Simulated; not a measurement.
# Mg3Sb2, r2SCAN: a self-consistent calculation at fixed positions

Program: an electronic-structure code (development build), plane waves with its own PAW datasets. The cell matches entry 1539534 of the Crystallography Open Database, at 1.027 times its volume per atom.

## Input

Lengths are in Å, energies in eV and positions fractional. Keys for the starting density, mixing and convergence are left out.

```yaml
crystal:
  lattice:
    - [2.306833, 3.995548, 0.0]
    - [-2.306833, 3.995548, 0.0]
    - [0.0, 0.0, 7.293285]
  atoms:
    - { symbol: Mg, position: [0.0, 0.0, 0.0] }
    - { symbol: Sb, position: [0.3333, 0.3334, 0.235] }
    - { symbol: Sb, position: [0.6667, 0.6666, 0.765] }
    - { symbol: Mg, position: [0.3333, 0.3334, 0.63] }
    - { symbol: Mg, position: [0.6667, 0.6666, 0.37] }
kpoints:
  mp_grid: { grid: [5, 5, 3], shift: [0.0, 0.0, 0.0] }
magnetization:
  spin_polarized: false
scf:
  occupations: { method: fermi_dirac }
  lower_state_search: "off"
hamiltonian:
  pseudopotentials: { kind: paw }
  xc: r2scan
basis:
  ecutwfc: 500
```

## Result

- Free energy: -18779.8848 eV per cell, -3755.9770 eV per atom (its zero depends on the PAW datasets)
- Energy extrapolated to zero smearing: -18779.8834 eV per cell
- Valence electrons: 60
- k-points at the start of the run: 24
- Spin: not polarised

Electrons near each atom are the smooth valence density's integral over a sphere (radii in Å: Mg 1.40, Sb 1.40). The spheres may overlap, only waves up to 11 Å⁻¹ are summed, and the values aren't ionic charges.

| Atom | Electrons |
|---|---|
| Mg 1 | 8.60 |
| Sb 2 | 13.28 |
| Sb 3 | 13.28 |
| Mg 4 | 8.88 |
| Mg 5 | 8.88 |

Long-wave Fourier components of the smooth valence density, as its integral over the cell times exp(-iG·r), in electrons:

| h k l | d, Å | Re | Im |
|---|---|---|---|
| 0 0 1 | 7.293 | -0.88 | 0.00 |
| 0 1 0 | 3.996 | -11.1 | 0.00 |
| 1 0 0 | 3.995 | -11.0 | 0.00 |
| 1 1 0 | 3.995 | -11.0 | 0.00 |
| 0 0 2 | 3.647 | -13.8 | 0.00 |
| 0 1 1 | 3.504 | 3.75 | 0.00 |
| 0 1 -1 | 3.504 | 19.6 | 0.00 |
| 1 0 1 | 3.504 | 3.74 | 0.00 |
| 1 0 -1 | 3.504 | 19.6 | 0.00 |
| 1 1 1 | 3.504 | 19.6 | 0.00 |
| 1 1 -1 | 3.504 | 3.74 | 0.00 |
| 0 1 2 | 2.693 | 0.80 | 0.00 |
| 0 1 -2 | 2.693 | 29.2 | 0.00 |
| 1 0 2 | 2.693 | 0.78 | 0.00 |

This state isn't known to be the ground state.
